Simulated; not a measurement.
# P2CaZn2, PBE: a self-consistent calculation at fixed positions

Program: an electronic-structure code (development build), plane waves with its own PAW datasets. The cell is a known structure type with other elements put in, at an estimated volume. It was generated, and needn't be a real material.

## Input

Lengths are in Å, energies in eV and positions fractional. Keys for the starting density, mixing and convergence are left out.

```yaml
crystal:
  lattice:
    - [4.090729, 0.0, 0.0]
    - [-2.045364, 3.542677, 0.0]
    - [0.0, 0.0, 6.889959]
  atoms:
    - { symbol: P, position: [0.3333, 0.6667, 0.2583] }
    - { symbol: P, position: [0.6667, 0.3333, 0.7417] }
    - { symbol: Ca, position: [0.0, 0.0, 0.0] }
    - { symbol: Zn, position: [0.3333, 0.6667, 0.6303] }
    - { symbol: Zn, position: [0.6667, 0.3333, 0.3697] }
kpoints:
  mp_grid: { grid: [5, 5, 3], shift: [0.0, 0.0, 0.0] }
magnetization:
  spin_polarized: false
scf:
  occupations: { method: fermi_dirac, width: 0.015 }
  lower_state_search: "off"
hamiltonian:
  pseudopotentials: { kind: paw }
  xc: pbe
basis:
  ecutwfc: 420
```

## Result

- Free energy: -9969.8100 eV per cell, -1993.9620 eV per atom (its zero depends on the PAW datasets)
- Energy extrapolated to zero smearing: -9969.8100 eV per cell
- Valence electrons: 44
- k-points at the start of the run: 24
- Spin: not polarised

Electrons near each atom are the smooth valence density's integral over a sphere (radii in Å: P 1.39, Ca 1.40, Zn 1.40). The spheres may overlap, only waves up to 11 Å⁻¹ are summed, and the values aren't ionic charges.

| Atom | Electrons |
|---|---|
| P 1 | 4.62 |
| P 2 | 4.62 |
| Ca 3 | 8.46 |
| Zn 4 | 11.29 |
| Zn 5 | 11.29 |

Long-wave Fourier components of the smooth valence density, as its integral over the cell times exp(-iG·r), in electrons:

| h k l | d, Å | Re | Im |
|---|---|---|---|
| 0 0 1 | 6.890 | -6.88 | 0.00 |
| 0 1 0 | 3.543 | -5.28 | 0.00 |
| 1 0 0 | 3.543 | -5.28 | 0.00 |
| 1 -1 0 | 3.543 | -5.29 | 0.00 |
| 0 0 2 | 3.445 | 0.28 | 0.00 |
| 0 1 1 | 3.151 | 4.38 | 0.00 |
| 0 1 -1 | 3.151 | 19.2 | 0.00 |
| 1 0 1 | 3.151 | 19.2 | 0.00 |
| 1 0 -1 | 3.151 | 4.38 | 0.00 |
| 1 -1 1 | 3.151 | 4.39 | 0.00 |
| 1 -1 -1 | 3.151 | 19.2 | 0.00 |
| 0 1 2 | 2.470 | 19.0 | 0.00 |
| 0 1 -2 | 2.470 | -6.55 | 0.00 |
| 1 0 2 | 2.470 | -6.55 | 0.00 |

This state isn't known to be the ground state.
